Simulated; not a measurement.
# B2Rb2Cl4K4, revPBE: a self-consistent calculation at fixed positions

Program: an electronic-structure code (development build), plane waves with its own PAW datasets. The cell is a known structure type with other elements put in, at an estimated volume. It was generated, and needn't be a real material.

## Input

Lengths are in Å, energies in eV and positions fractional. Keys for the starting density, mixing and convergence are left out.

```yaml
crystal:
  lattice:
    - [0.0, 5.406417, 0.0]
    - [6.787009, -2.703209, 0.0]
    - [-0.068911, 2.703209, -11.207367]
  atoms:
    - { symbol: B, position: [0.5, 0.0, 0.0] }
    - { symbol: Rb, position: [0.29713, 0.46063, 0.86637] }
    - { symbol: Rb, position: [0.70287, 0.53937, 0.13363] }
    - { symbol: Cl, position: [0.46684, 0.30779, 0.37411] }
    - { symbol: Cl, position: [0.53316, 0.69221, 0.62589] }
    - { symbol: K, position: [0.01732, 0.8547, 0.82006] }
    - { symbol: K, position: [0.98268, 0.1453, 0.17994] }
    - { symbol: B, position: [0.5, 0.5, 0.5] }
    - { symbol: Cl, position: [0.33593, 0.76023, 0.08837] }
    - { symbol: Cl, position: [0.66407, 0.23977, 0.91163] }
    - { symbol: K, position: [0.17723, 0.7629, 0.40844] }
    - { symbol: K, position: [0.82277, 0.2371, 0.59156] }
kpoints:
  mp_grid: { grid: [4, 3, 2], shift: [0.5, 0.0, 0.5] }
magnetization:
  spin_polarized: false
scf:
  occupations: { method: fermi_dirac }
  lower_state_search: "off"
hamiltonian:
  pseudopotentials: { kind: paw }
  xc: revpbe
basis:
  ecutwfc: 420
```

## Result

- Free energy: -17348.8644 eV per cell, -1445.7387 eV per atom (its zero depends on the PAW datasets)
- Energy extrapolated to zero smearing: -17348.6779 eV per cell
- Valence electrons: 88
- k-points at the start of the run: 12
- Spin: not polarised

Electrons near each atom are the smooth valence density's integral over a sphere (radii in Å: B 1.15, Rb 1.40, Cl 1.28, K 1.40). The spheres may overlap, only waves up to 11 Å⁻¹ are summed, and the values aren't ionic charges.

| Atom | Electrons |
|---|---|
| B 1 | 2.65 |
| Rb 2 | 7.50 |
| Rb 3 | 7.50 |
| Cl 4 | 6.29 |
| Cl 5 | 6.29 |
| K 6 | 7.82 |
| K 7 | 7.82 |
| B 8 | 2.62 |
| Cl 9 | 6.34 |
| Cl 10 | 6.34 |
| K 11 | 7.82 |
| K 12 | 7.82 |

Long-wave Fourier components of the smooth valence density, as its integral over the cell times exp(-iG·r), in electrons:

| h k l | d, Å | Re | Im |
|---|---|---|---|
| 0 0 1 | 11.207 | 6.12 | 0.00 |
| 0 1 0 | 6.787 | -7.28 | 0.00 |
| 0 1 -1 | 5.821 | 4.15 | 0.00 |
| 0 1 1 | 5.790 | 0.93 | 0.00 |
| 0 0 2 | 5.604 | 5.17 | 0.00 |
| 1 0 0 | 4.904 | -5.00 | 0.00 |
| 1 -1 1 | 4.904 | -5.00 | 0.00 |
| 1 0 1 | 4.899 | -1.81 | 0.00 |
| 1 -1 0 | 4.899 | -1.81 | 0.00 |
| 0 1 -2 | 4.334 | -4.55 | 0.00 |
| 0 1 2 | 4.308 | -1.58 | 0.00 |
| 1 0 -1 | 4.173 | 3.62 | 0.00 |
| 1 -1 2 | 4.173 | 3.62 | 0.00 |
| 1 -1 -1 | 4.164 | 5.41 | 0.00 |

This state isn't known to be the ground state.
